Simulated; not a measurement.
# SrSi2, a composed functional: a self-consistent calculation at fixed positions

Program: an electronic-structure code (development build), plane waves with its own PAW datasets. The cell is a known structure type with other elements put in, at an estimated volume. It was generated, and needn't be a real material.

## Input

Lengths are in Å, energies in eV and positions fractional. Keys for the starting density, mixing and convergence are left out.

```yaml
crystal:
  lattice:
    - [0.0, 3.152216, 3.152216]
    - [3.152216, 0.0, 3.152216]
    - [3.152216, 3.152216, 0.0]
  atoms:
    - { symbol: Sr, position: [0.0, 0.0, 0.0] }
    - { symbol: Si, position: [0.25, 0.25, 0.25] }
    - { symbol: Si, position: [0.75, 0.75, 0.75] }
kpoints:
  mp_grid: { grid: [3, 3, 3], shift: [0, 0, 0] }
magnetization:
  spin_polarized: false
scf:
  occupations: { method: cold, width: 0.0499 }
hamiltonian:
  pseudopotentials: { kind: paw }
  xc: { preset: r2scan0, exx: 0.278 }
basis:
  ecutwfc: 500
```

## Result

The hybrid ran on the mesh above. Its free energy and density were then corrected to a 5×5×5 mesh, by adding the change that an r2SCAN run showed between the two meshes.

- Free energy: -4828.9457 eV per cell, -1609.6486 eV per atom (its zero depends on the PAW datasets)
- Valence electrons: 18
- k-points at the start of the run: 4
- Spin: not polarised

Electrons near each atom are the smooth valence density's integral over a sphere (radii in Å: Sr 1.40, Si 1.40). The spheres may overlap, only waves up to 11 Å⁻¹ are summed, and the values aren't ionic charges.

| Atom | Electrons |
|---|---|
| Sr 1 | 8.55 |
| Si 2 | 3.13 |
| Si 3 | 3.13 |

Long-wave Fourier components of the smooth valence density, as its integral over the cell times exp(-iG·r), in electrons:

| h k l | d, Å | Re | Im |
|---|---|---|---|
| 0 0 1 | 3.640 | 5.68 | 0.00 |
| 0 1 0 | 3.640 | 5.68 | 0.00 |
| 1 0 0 | 3.640 | 5.68 | 0.00 |
| 1 1 1 | 3.640 | 5.68 | 0.00 |
| 0 1 1 | 3.152 | 2.60 | 0.00 |
| 1 0 1 | 3.152 | 2.60 | 0.00 |
| 1 1 0 | 3.152 | 2.60 | 0.00 |
| 0 1 -1 | 2.229 | 3.29 | 0.00 |
| 1 0 -1 | 2.229 | 3.29 | 0.00 |
| 1 1 2 | 2.229 | 3.29 | 0.00 |
| 1 2 1 | 2.229 | 3.29 | 0.00 |
| 1 -1 0 | 2.229 | 3.29 | 0.00 |
| 2 1 1 | 2.229 | 3.29 | 0.00 |
| 0 1 2 | 1.901 | 2.00 | 0.00 |

This state isn't known to be the ground state.
